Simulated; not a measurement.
# NNi4, a composed functional: a self-consistent calculation at fixed positions

Program: an electronic-structure code (development build), plane waves with its own PAW datasets. The cell is a known structure type with other elements put in, then strained and with its atoms displaced. It was generated, and needn't be a real material.

## Input

Lengths are in Å, energies in eV and positions fractional. Keys for the starting density, mixing and convergence are left out.

```yaml
crystal:
  lattice:
    - [-8.1e-05, -0.000493, 3.377499]
    - [2.710337, -2.710669, 1.68908]
    - [2.71081, 2.711062, -1.68921]
  atoms:
    - { symbol: "N", position: [0.975671, 0.990189, 0.001044] }
    - { symbol: Ni, position: [0.402312, 0.786941, 0.625285], spin: 2.0 }
    - { symbol: Ni, position: [0.227506, 0.406487, 0.822637], spin: 2.0 }
    - { symbol: Ni, position: [0.51162, 0.232191, 0.318419], spin: 2.0 }
    - { symbol: Ni, position: [0.769053, 0.637425, 0.196337], spin: 2.0 }
kpoints:
  mp_grid: { grid: [6, 5, 5], shift: [0, 0, 0] }
magnetization:
  spin_polarized: true
scf:
  occupations: { method: fermi_dirac }
hamiltonian:
  pseudopotentials: { kind: paw }
  xc:
    exchange: pbe
    correlation: pbe
    exx: { coeff: 0.111, omega: 0.157 }
basis:
  ecutwfc: 420
```

## Result

- Free energy: -23734.2916 eV per cell, -4746.8583 eV per atom (its zero depends on the PAW datasets)
- Energy extrapolated to zero smearing: -23734.2408 eV per cell
- Valence electrons: 77
- k-points at the start of the run: 76
- Spin: collinear
- Total spin moment of the cell: about 3.7 μB

Electrons near each atom are the smooth valence density's integral over a sphere (radii in Å: N 1.02, Ni 1.38). The spheres may overlap, only waves up to 11 Å⁻¹ are summed, and the values aren't ionic charges. The spin moments are the program's own, from other spheres that don't overlap.

| Atom | Electrons | Spin moment, μB |
|---|---|---|
| N 1 | 4.55 | 0.29 |
| Ni 2 | 17.93 | 0.91 |
| Ni 3 | 18.21 | 0.92 |
| Ni 4 | 18.14 | 0.89 |
| Ni 5 | 18.14 | 0.83 |

Long-wave Fourier components of the smooth valence density, as its integral over the cell times exp(-iG·r), in electrons:

| h k l | d, Å | Re | Im |
|---|---|---|---|
| 0 0 1 | 3.834 | -1.42 | -3.75 |
| 0 1 0 | 3.833 | -13.3 | 3.02 |
| 1 1 -1 | 2.867 | -12.7 | -0.71 |
| 1 0 -1 | 2.867 | -12.9 | -0.45 |
| 1 1 0 | 2.867 | -12.3 | 4.18 |
| 1 0 0 | 2.866 | -17.5 | -6.17 |
| 0 1 -1 | 2.711 | -2.26 | -2.34 |
| 0 1 1 | 2.711 | -12.1 | -4.22 |
| 1 1 -2 | 1.970 | 40.2 | -2.30 |
| 1 0 -2 | 1.970 | -1.16 | -2.96 |
| 1 2 -1 | 1.970 | -1.85 | -0.82 |
| 1 2 0 | 1.970 | 42.3 | -1.82 |
| 1 1 1 | 1.970 | -2.66 | 9.48 |
| 1 -1 -1 | 1.969 | 42.1 | 7.53 |

This state isn't known to be the ground state.
